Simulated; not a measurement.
# O12K3, PBE: a self-consistent calculation at fixed positions

Program: an electronic-structure code (development build), plane waves with its own PAW datasets. The system is an isolated atom, molecule or cluster in a periodic box.

## Input

Lengths are in Å, energies in eV and positions fractional. Keys for the starting density, mixing and convergence are left out.

```yaml
crystal:
  lattice:
    - [15.394651, 0.0, 0.0]
    - [0.0, 15.394651, 0.0]
    - [0.0, 0.0, 15.394651]
  atoms:
    - { symbol: O, position: [0.40105113, 0.367371963, 0.397716506] }
    - { symbol: K, position: [0.5, 0.5, 0.295433013] }
    - { symbol: O, position: [0.632628037, 0.40105113, 0.397716506] }
    - { symbol: O, position: [0.27795247, 0.470563364, 0.5] }
    - { symbol: O, position: [0.367371963, 0.59894887, 0.397716506] }
    - { symbol: O, position: [0.470563364, 0.72204753, 0.5] }
    - { symbol: O, position: [0.59894887, 0.632628037, 0.397716506] }
    - { symbol: O, position: [0.529436636, 0.27795247, 0.5] }
    - { symbol: O, position: [0.40105113, 0.367371963, 0.602283494] }
    - { symbol: K, position: [0.5, 0.5, 0.5] }
    - { symbol: O, position: [0.72204753, 0.529436636, 0.5] }
    - { symbol: O, position: [0.632628037, 0.40105113, 0.602283494] }
    - { symbol: O, position: [0.367371963, 0.59894887, 0.602283494] }
    - { symbol: O, position: [0.59894887, 0.632628037, 0.602283494] }
    - { symbol: K, position: [0.5, 0.5, 0.704566987] }
kpoints:
  mp_grid: { grid: [1, 1, 1], shift: [0.0, 0.0, 0.0] }
magnetization:
  spin_polarized: false
scf:
  occupations: { method: fermi_dirac }
  lower_state_search: "off"
hamiltonian:
  pseudopotentials: { kind: paw }
  xc: pbe
total_charge: 1
basis:
  ecutwfc: 420
```

## Result

- Free energy: -11351.6252 eV per cell, -756.7750 eV per atom (its zero depends on the PAW datasets)
- Energy extrapolated to zero smearing: -11350.4249 eV per cell
- Valence electrons: 98
- k-points at the start of the run: 1
- Spin: not polarised

Electrons near each atom are the smooth valence density's integral over a sphere (radii in Å: O 0.95, K 1.40). The spheres may overlap, only waves up to 11 Å⁻¹ are summed, and the values aren't ionic charges.

| Atom | Electrons |
|---|---|
| O 1 | 5.07 |
| K 2 | 7.77 |
| O 3 | 5.07 |
| O 4 | 4.98 |
| O 5 | 5.07 |
| O 6 | 4.98 |
| O 7 | 5.07 |
| O 8 | 4.98 |
| O 9 | 5.07 |
| K 10 | 7.81 |
| O 11 | 4.98 |
| O 12 | 5.07 |
| O 13 | 5.07 |
| O 14 | 5.07 |
| K 15 | 7.77 |

Long-wave Fourier components of the smooth valence density, as its integral over the cell times exp(-iG·r), in electrons:

| h k l | d, Å | Re | Im |
|---|---|---|---|
| 0 0 1 | 15.395 | -75.3 | 0.00 |
| 0 1 0 | 15.395 | -74.0 | 0.00 |
| 1 0 0 | 15.395 | -74.0 | 0.00 |
| 0 1 1 | 10.886 | 54.5 | 0.00 |
| 0 1 -1 | 10.886 | 54.5 | 0.00 |
| 1 0 1 | 10.886 | 54.5 | 0.00 |
| 1 0 -1 | 10.886 | 54.5 | 0.00 |
| 1 1 0 | 10.886 | 54.0 | 0.00 |
| 1 -1 0 | 10.886 | 54.0 | 0.00 |
| 1 1 1 | 8.888 | -36.9 | 0.00 |
| 1 1 -1 | 8.888 | -36.9 | 0.00 |
| 1 -1 1 | 8.888 | -36.9 | 0.00 |
| 1 -1 -1 | 8.888 | -36.9 | 0.00 |
| 0 0 2 | 7.697 | 30.7 | 0.00 |

This state isn't known to be the ground state.
